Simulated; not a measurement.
# Mn4Sn2, a composed functional: a self-consistent calculation at fixed positions

Program: an electronic-structure code (development build), plane waves with its own PAW datasets. The cell matches entry 1539192 of the Crystallography Open Database, at 1.009 times its volume per atom.

## Input

Lengths are in Å, energies in eV and positions fractional. Keys for the starting density, mixing and convergence are left out.

```yaml
crystal:
  lattice:
    - [4.39275278, 0.0, 0.0]
    - [-2.19637639, 3.80423423, 0.0]
    - [0.0, 0.0, 5.51601377]
  atoms:
    - { symbol: Mn, position: [0.0, 0.0, 0.0], spin: 4.5 }
    - { symbol: Mn, position: [0.0, 0.0, 0.5], spin: 4.5 }
    - { symbol: Sn, position: [0.3333, 0.6667, 0.25] }
    - { symbol: Sn, position: [0.6666, 0.3333, 0.75] }
    - { symbol: Mn, position: [0.3333, 0.6667, 0.75], spin: 4.5 }
    - { symbol: Mn, position: [0.6666, 0.3333, 0.25], spin: 4.5 }
kpoints:
  mp_grid: { grid: [5, 5, 3], shift: [0, 0, 0] }
magnetization:
  spin_polarized: true
scf:
  occupations: { method: fermi_dirac, width: 0.0302 }
hamiltonian:
  pseudopotentials: { kind: paw }
  xc:
    exchange: pbe
    correlation: pbe
    exx: { coeff: 0.413, omega: 0.324 }
basis:
  ecutwfc: 420
```

## Result

- Free energy: -27652.8095 eV per cell, -4608.8016 eV per atom (its zero depends on the PAW datasets)
- Energy extrapolated to zero smearing: -27652.8069 eV per cell
- Valence electrons: 88
- k-points at the start of the run: 18
- Spin: collinear
- Total spin moment of the cell: about 0.3 μB

Electrons near each atom are the smooth valence density's integral over a sphere (radii in Å: Mn 1.40, Sn 1.40). The spheres may overlap, only waves up to 11 Å⁻¹ are summed, and the values aren't ionic charges. The spin moments are the program's own, from other spheres that don't overlap.

| Atom | Electrons | Spin moment, μB |
|---|---|---|
| Mn 1 | 14.26 | 4.27 |
| Mn 2 | 14.26 | 4.27 |
| Sn 3 | 12.76 | 0.04 |
| Sn 4 | 12.76 | 0.04 |
| Mn 5 | 14.54 | -4.07 |
| Mn 6 | 14.54 | -4.07 |

Long-wave Fourier components of the smooth valence density, as its integral over the cell times exp(-iG·r), in electrons:

| h k l | d, Å | Re | Im |
|---|---|---|---|
| 1 0 0 | 3.804 | 1.90 | -0.01 |
| 1 -1 0 | 3.804 | 1.90 | -0.01 |
| 0 1 0 | 3.804 | 1.91 | 0.00 |
| 1 0 1 | 3.132 | 3.67 | 0.00 |
| 1 0 -1 | 3.132 | -3.67 | 0.00 |
| 1 -1 1 | 3.132 | -3.67 | 0.00 |
| 1 -1 -1 | 3.132 | 3.67 | 0.00 |
| 0 1 1 | 3.132 | -3.67 | 0.00 |
| 0 1 -1 | 3.132 | 3.67 | 0.00 |
| 0 0 2 | 2.758 | -15.2 | 0.00 |
| 1 0 2 | 2.233 | 30.9 | 0.00 |
| 1 0 -2 | 2.233 | 30.9 | 0.00 |
| 1 -1 2 | 2.233 | 30.9 | 0.00 |
| 1 -1 -2 | 2.233 | 30.9 | 0.00 |

This state isn't known to be the ground state.
